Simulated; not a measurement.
# CBr4, a composed functional: a self-consistent calculation at fixed positions

Program: an electronic-structure code (development build), plane waves with its own PAW datasets. The system is an isolated atom, molecule or cluster in a periodic box.

## Input

Lengths are in Å, energies in eV and positions fractional. Keys for the starting density, mixing and convergence are left out.

```yaml
crystal:
  lattice:
    - [9.87313, 0.0, 0.0]
    - [0.0, 9.885026, 0.0]
    - [0.0, 0.0, 9.686316]
  atoms:
    - { symbol: C, position: [0.531897397, 0.5238833, 0.479875755] }
    - { symbol: Br, position: [0.644814409, 0.463059054, 0.637964168] }
    - { symbol: Br, position: [0.489620191, 0.354758149, 0.362035832] }
    - { symbol: Br, position: [0.627073547, 0.645241851, 0.364439074] }
    - { symbol: Br, position: [0.355185591, 0.597737854, 0.531283572] }
kpoints:
  mp_grid: { grid: [1, 1, 1], shift: [0.0, 0.0, 0.0] }
magnetization:
  spin_polarized: false
scf:
  occupations: { method: fixed }
  lower_state_search: "off"
hamiltonian:
  pseudopotentials: { kind: paw }
  xc: { exchange: r2scan, correlation: pbe }
basis:
  ecutwfc: 500
```

## Result

- Free energy: -11420.1152 eV per cell, -2284.0230 eV per atom (its zero depends on the PAW datasets)
- Valence electrons: 32
- k-points at the start of the run: 1
- Spin: not polarised

Electrons near each atom are the smooth valence density's integral over a sphere (radii in Å: C 1.06, Br 1.40). The spheres may overlap, only waves up to 11 Å⁻¹ are summed, and the values aren't ionic charges.

| Atom | Electrons |
|---|---|
| C 1 | 3.74 |
| Br 2 | 6.13 |
| Br 3 | 6.09 |
| Br 4 | 6.25 |
| Br 5 | 6.17 |

Long-wave Fourier components of the smooth valence density, as its integral over the cell times exp(-iG·r), in electrons:

| h k l | d, Å | Re | Im |
|---|---|---|---|
| 0 1 0 | 9.885 | -23.1 | 2.71 |
| 1 0 0 | 9.873 | -22.5 | 4.89 |
| 0 0 1 | 9.686 | -22.5 | -4.05 |
| 1 1 0 | 6.986 | 16.1 | -4.12 |
| 1 -1 0 | 6.986 | 16.0 | -3.37 |
| 0 1 1 | 6.918 | 16.9 | -2.28 |
| 0 1 -1 | 6.918 | 16.2 | -3.61 |
| 1 0 1 | 6.914 | 16.1 | 2.79 |
| 1 0 -1 | 6.914 | 15.5 | -6.21 |
| 1 1 1 | 5.666 | -10.7 | 4.36 |
| 1 1 -1 | 5.666 | -13.7 | 0.43 |
| 1 -1 1 | 5.666 | -10.8 | -5.02 |
| 1 -1 -1 | 5.666 | -10.8 | 5.62 |
| 0 2 0 | 4.942 | 6.59 | -3.30 |

This state isn't known to be the ground state.
